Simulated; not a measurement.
# Bi2YIN4, PBE with spin-orbit coupling: a self-consistent calculation at fixed positions

Program: an electronic-structure code (development build), plane waves with its own PAW datasets. The cell is a known structure type with other elements put in, at an estimated volume. It was generated, and needn't be a real material.

## Input

Lengths are in Å, energies in eV and positions fractional. Keys for the starting density, mixing and convergence are left out.

```yaml
crystal:
  lattice:
    - [3.938619, 0.0, 0.0]
    - [0.0, 3.938619, 0.0]
    - [0.0, 0.0, 9.652279]
  atoms:
    - { symbol: Bi, position: [0.5, 0.5, 0.7414] }
    - { symbol: Bi, position: [0.5, 0.5, 0.2586] }
    - { symbol: "Y", position: [0.0, 0.0, 0.0] }
    - { symbol: I, position: [0.0, 0.0, 0.5] }
    - { symbol: "N", position: [0.5, 0.0, 0.858] }
    - { symbol: "N", position: [0.0, 0.5, 0.858] }
    - { symbol: "N", position: [0.5, 0.0, 0.142] }
    - { symbol: "N", position: [0.0, 0.5, 0.142] }
kpoints:
  mp_grid: { grid: [5, 5, 2], shift: [0.5, 0.5, 0.5] }
magnetization:
  noncollinear: true
  spin_orbit: true
scf:
  occupations: { method: fermi_dirac }
hamiltonian:
  pseudopotentials: { kind: paw_fr }
  xc: pbe
basis:
  ecutwfc: 420
```

## Result

- Free energy: -37774.4143 eV per cell, -4721.8018 eV per atom (its zero depends on the PAW datasets)
- Energy extrapolated to zero smearing: -37774.3063 eV per cell
- Valence electrons: 78
- k-points at the start of the run: 6
- Spin: spinor wavefunctions, with every site's spin moment under 0.01 μB

Electrons near each atom are the smooth valence density's integral over a sphere (radii in Å: Bi 1.40, Y 1.40, I 1.40, N 1.02). The spheres may overlap, only waves up to 11 Å⁻¹ are summed, and the values aren't ionic charges.

| Atom | Electrons |
|---|---|
| Bi 1 | 12.85 |
| Bi 2 | 12.85 |
| Y 3 | 9.07 |
| I 4 | 15.09 |
| N 5 | 4.68 |
| N 6 | 4.68 |
| N 7 | 4.68 |
| N 8 | 4.68 |

Long-wave Fourier components of the smooth valence density, as its integral over the cell times exp(-iG·r), in electrons:

| h k l | d, Å | Re | Im |
|---|---|---|---|
| 0 0 1 | 9.652 | 4.65 | 0.00 |
| 0 0 2 | 4.826 | -4.53 | 0.00 |
| 0 1 0 | 3.939 | -0.61 | 0.00 |
| 1 0 0 | 3.939 | -0.61 | 0.00 |
| 0 1 1 | 3.647 | -4.20 | 0.00 |
| 0 1 -1 | 3.647 | -4.20 | 0.00 |
| 1 0 1 | 3.647 | -4.20 | 0.00 |
| 1 0 -1 | 3.647 | -4.20 | 0.00 |
| 0 0 3 | 3.217 | -15.1 | 0.00 |
| 0 1 2 | 3.051 | 31.6 | 0.00 |
| 0 1 -2 | 3.051 | 31.6 | 0.00 |
| 1 0 2 | 3.051 | 31.6 | 0.00 |
| 1 0 -2 | 3.051 | 31.6 | 0.00 |
| 1 1 0 | 2.785 | 16.0 | 0.00 |

A later search on this cell and these settings reached a state 2.1 meV per atom lower, so the state above isn't the ground state.
